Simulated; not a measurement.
# Sc2H6, r2SCAN: a self-consistent calculation at fixed positions

Program: an electronic-structure code (development build), plane waves with its own PAW datasets. The cell is a known structure type with other elements put in, then strained and with its atoms displaced. It was generated, and needn't be a real material.

## Input

Lengths are in Å, energies in eV and positions fractional. Keys for the starting density, mixing and convergence are left out.

```yaml
crystal:
  lattice:
    - [2.431461, 4.11822, -0.002333]
    - [-2.466556, 4.138482, -0.010161]
    - [0.018614, -2.758607, 4.220694]
  atoms:
    - { symbol: Sc, position: [0.983216, 0.028481, 0.019603] }
    - { symbol: Sc, position: [0.510854, 0.49119, 0.499714] }
    - { symbol: H, position: [0.854599, 0.249098, 0.753027] }
    - { symbol: H, position: [0.630176, 0.859148, 0.737386] }
    - { symbol: H, position: [0.23856, 0.651018, 0.73631] }
    - { symbol: H, position: [0.152916, 0.756769, 0.259439] }
    - { symbol: H, position: [0.32431, 0.14865, 0.252413] }
    - { symbol: H, position: [0.753528, 0.343778, 0.228564] }
kpoints:
  mp_grid: { grid: [5, 5, 4], shift: [0.5, 0.5, 0.0] }
magnetization:
  spin_polarized: false
scf:
  occupations: { method: methfessel_paxton, width: 0.1194 }
  lower_state_search: "off"
hamiltonian:
  pseudopotentials: { kind: paw }
  xc: r2scan
basis:
  ecutwfc: 500
```

## Result

- Free energy: -4377.6893 eV per cell, -547.2112 eV per atom (its zero depends on the PAW datasets)
- Energy extrapolated to zero smearing: -4377.6893 eV per cell
- Valence electrons: 28
- k-points at the start of the run: 51
- Spin: not polarised

Electrons near each atom are the smooth valence density's integral over a sphere (radii in Å: Sc 1.40, H 0.66). The spheres may overlap, only waves up to 11 Å⁻¹ are summed, and the values aren't ionic charges.

| Atom | Electrons |
|---|---|
| Sc 1 | 9.90 |
| Sc 2 | 9.72 |
| H 3 | 0.76 |
| H 4 | 0.75 |
| H 5 | 0.72 |
| H 6 | 0.74 |
| H 7 | 0.78 |
| H 8 | 0.81 |

Long-wave Fourier components of the smooth valence density, as its integral over the cell times exp(-iG·r), in electrons:

| h k l | d, Å | Re | Im |
|---|---|---|---|
| 0 0 1 | 4.216 | -0.14 | -0.95 |
| 0 1 0 | 4.005 | 0.03 | -1.79 |
| 1 0 0 | 3.985 | 0.11 | 1.10 |
| 1 1 -1 | 3.928 | 0.26 | 0.41 |
| 0 1 -1 | 3.522 | 15.0 | -0.29 |
| 1 0 -1 | 3.495 | 14.9 | 1.43 |
| 1 1 0 | 3.452 | 14.9 | -0.81 |
| 1 0 1 | 2.527 | 9.83 | -0.37 |
| 0 1 1 | 2.527 | 9.53 | -1.51 |
| 1 1 -2 | 2.514 | 9.80 | 1.11 |
| 1 -1 0 | 2.449 | 8.33 | 0.85 |
| 1 2 -1 | 2.408 | 8.51 | -0.54 |
| 2 1 -1 | 2.391 | 8.36 | 0.15 |
| 0 1 -2 | 2.175 | -0.08 | 0.07 |

This state isn't known to be the ground state.
